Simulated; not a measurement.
# Si2LuPt2, a composed functional +U: a self-consistent calculation at fixed positions

Program: an electronic-structure code (development build), plane waves with its own PAW datasets. The cell matches entry 1538219 of the Crystallography Open Database, at 0.988 times its volume per atom.

## Input

Lengths are in Å, energies in eV and positions fractional. Keys for the starting density, mixing and convergence are left out.

```yaml
crystal:
  lattice:
    - [0.0, 4.079059, 0.0]
    - [4.079059, 0.0, 0.0]
    - [2.03953, 2.03953, -4.949764]
  atoms:
    - { symbol: Si, position: [0.37, 0.37, 0.26] }
    - { symbol: Si, position: [0.63, 0.63, 0.74] }
    - { symbol: Lu, position: [0.0, 0.0, 0.0] }
    - { symbol: Pt, position: [0.75, 0.25, 0.5] }
    - { symbol: Pt, position: [0.25, 0.75, 0.5] }
kpoints:
  mp_grid: { grid: [5, 5, 4], shift: [0.5, 0.5, 0.5] }
magnetization:
  spin_polarized: false
scf:
  occupations: { method: fermi_dirac }
  lower_state_search: "off"
hamiltonian:
  pseudopotentials: { kind: paw }
  xc: { exchange: r2scan, correlation: pbe }
  hubbard:
    projectors: all-electron-ortho-atomic
    sites: [{ species: Lu, l: f, u_eff: 7.67 }]
basis:
  ecutwfc: 500
```

## Result

- Free energy: -41093.8091 eV per cell, -8218.7618 eV per atom (its zero depends on the PAW datasets)
- Energy extrapolated to zero smearing: -41093.7710 eV per cell
- Valence electrons: 69
- k-points at the start of the run: 30
- Spin: not polarised

Electrons near each atom are the smooth valence density's integral over a sphere (radii in Å: Si 1.40, Lu 1.40, Pt 1.40). The spheres may overlap, only waves up to 11 Å⁻¹ are summed, and the values aren't ionic charges.

| Atom | Electrons |
|---|---|
| Si 1 | 4.08 |
| Si 2 | 4.08 |
| Lu 3 | 22.77 |
| Pt 4 | 17.49 |
| Pt 5 | 17.49 |

Eigenvalues of the Hubbard occupation matrices (for one spin):

- Lu 3 4f: 1.00 1.00 1.00 1.00 1.00 1.00 1.00

Long-wave Fourier components of the smooth valence density, as its integral over the cell times exp(-iG·r), in electrons:

| h k l | d, Å | Re | Im |
|---|---|---|---|
| 0 0 1 | 4.950 | -8.67 | 0.00 |
| 0 1 0 | 3.771 | 16.8 | 0.00 |
| 1 0 0 | 3.771 | 16.8 | 0.00 |
| 0 1 1 | 3.771 | 16.8 | 0.00 |
| 1 0 1 | 3.771 | 16.8 | 0.00 |
| 1 1 1 | 2.884 | -2.43 | 0.00 |
| 1 -1 0 | 2.884 | -2.43 | 0.00 |
| 0 1 2 | 2.566 | 16.4 | 0.00 |
| 0 1 -1 | 2.566 | 16.4 | 0.00 |
| 1 0 2 | 2.566 | 16.4 | 0.00 |
| 1 0 -1 | 2.566 | 16.4 | 0.00 |
| 1 1 0 | 2.492 | 32.9 | 0.00 |
| 1 1 2 | 2.492 | 32.9 | 0.00 |
| 1 -1 1 | 2.492 | 32.9 | 0.00 |

This state isn't known to be the ground state.
